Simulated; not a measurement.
# F6AgSn, PBE with spin-orbit coupling: a self-consistent calculation at fixed positions

Program: an electronic-structure code (development build), plane waves with its own PAW datasets. The cell is strained, with displaced atoms. It was generated, and needn't be a real material.

## Input

Lengths are in Å, energies in eV and positions fractional. Keys for the starting density, mixing and convergence are left out.

```yaml
crystal:
  lattice:
    - [5.215491, -0.007897, 0.007247]
    - [-2.541621, 4.649563, -0.02595]
    - [0.079975, -2.794618, 4.992349]
  atoms:
    - { symbol: F, position: [0.20558, 0.831691, 0.768058] }
    - { symbol: F, position: [0.696952, 0.093789, 0.250814] }
    - { symbol: F, position: [0.601959, 0.444308, 0.704745] }
    - { symbol: F, position: [0.408056, 0.536393, 0.290217] }
    - { symbol: F, position: [0.921324, 0.180315, 0.710958] }
    - { symbol: F, position: [0.097492, 0.83242, 0.246583] }
    - { symbol: Ag, position: [0.971901, 0.007947, 0.029967] }
    - { symbol: Sn, position: [0.478982, 0.020965, 0.489865] }
kpoints:
  mp_grid: { grid: [4, 5, 4], shift: [0.0, 0.5, 0.5] }
magnetization:
  noncollinear: true
  spin_orbit: true
scf:
  occupations: { method: fermi_dirac }
hamiltonian:
  pseudopotentials: { kind: paw_fr }
  xc: pbe
basis:
  ecutwfc: 420
```

## Result

- Free energy: -18466.2395 eV per cell, -2308.2799 eV per atom (its zero depends on the PAW datasets)
- Energy extrapolated to zero smearing: -18466.1685 eV per cell
- Valence electrons: 75
- k-points at the start of the run: 40
- Spin: spinor wavefunctions, with every site's spin moment under 0.01 μB

Electrons near each atom are the smooth valence density's integral over a sphere (radii in Å: F 0.96, Ag 1.40, Sn 1.40). The spheres may overlap, only waves up to 11 Å⁻¹ are summed, and the values aren't ionic charges.

| Atom | Electrons |
|---|---|
| F 1 | 6.61 |
| F 2 | 6.84 |
| F 3 | 6.80 |
| F 4 | 6.65 |
| F 5 | 6.62 |
| F 6 | 6.72 |
| Ag 7 | 17.94 |
| Sn 8 | 13.05 |

Long-wave Fourier components of the smooth valence density, as its integral over the cell times exp(-iG·r), in electrons:

| h k l | d, Å | Re | Im |
|---|---|---|---|
| 0 0 1 | 4.979 | 0.72 | -3.89 |
| 1 0 0 | 4.429 | 5.02 | 0.91 |
| 0 1 -1 | 4.361 | 2.51 | 8.78 |
| 1 -1 0 | 4.335 | 2.53 | -0.52 |
| 0 1 0 | 4.043 | 26.2 | -1.00 |
| 1 -1 1 | 3.860 | 26.1 | 1.73 |
| 1 0 -1 | 3.812 | 25.9 | -0.09 |
| 1 0 1 | 2.964 | 20.3 | 3.58 |
| 1 -1 -1 | 2.887 | 12.1 | 4.93 |
| 0 1 -2 | 2.832 | 20.6 | 0.83 |
| 1 1 -1 | 2.673 | 0.98 | 0.59 |
| 1 -2 1 | 2.647 | 5.44 | 5.27 |
| 2 -1 0 | 2.607 | 4.53 | 5.35 |
| 0 1 1 | 2.578 | 10.5 | -2.24 |

A later search on this cell and these settings reached a state 8.0 meV per atom lower, so the state above isn't the ground state.
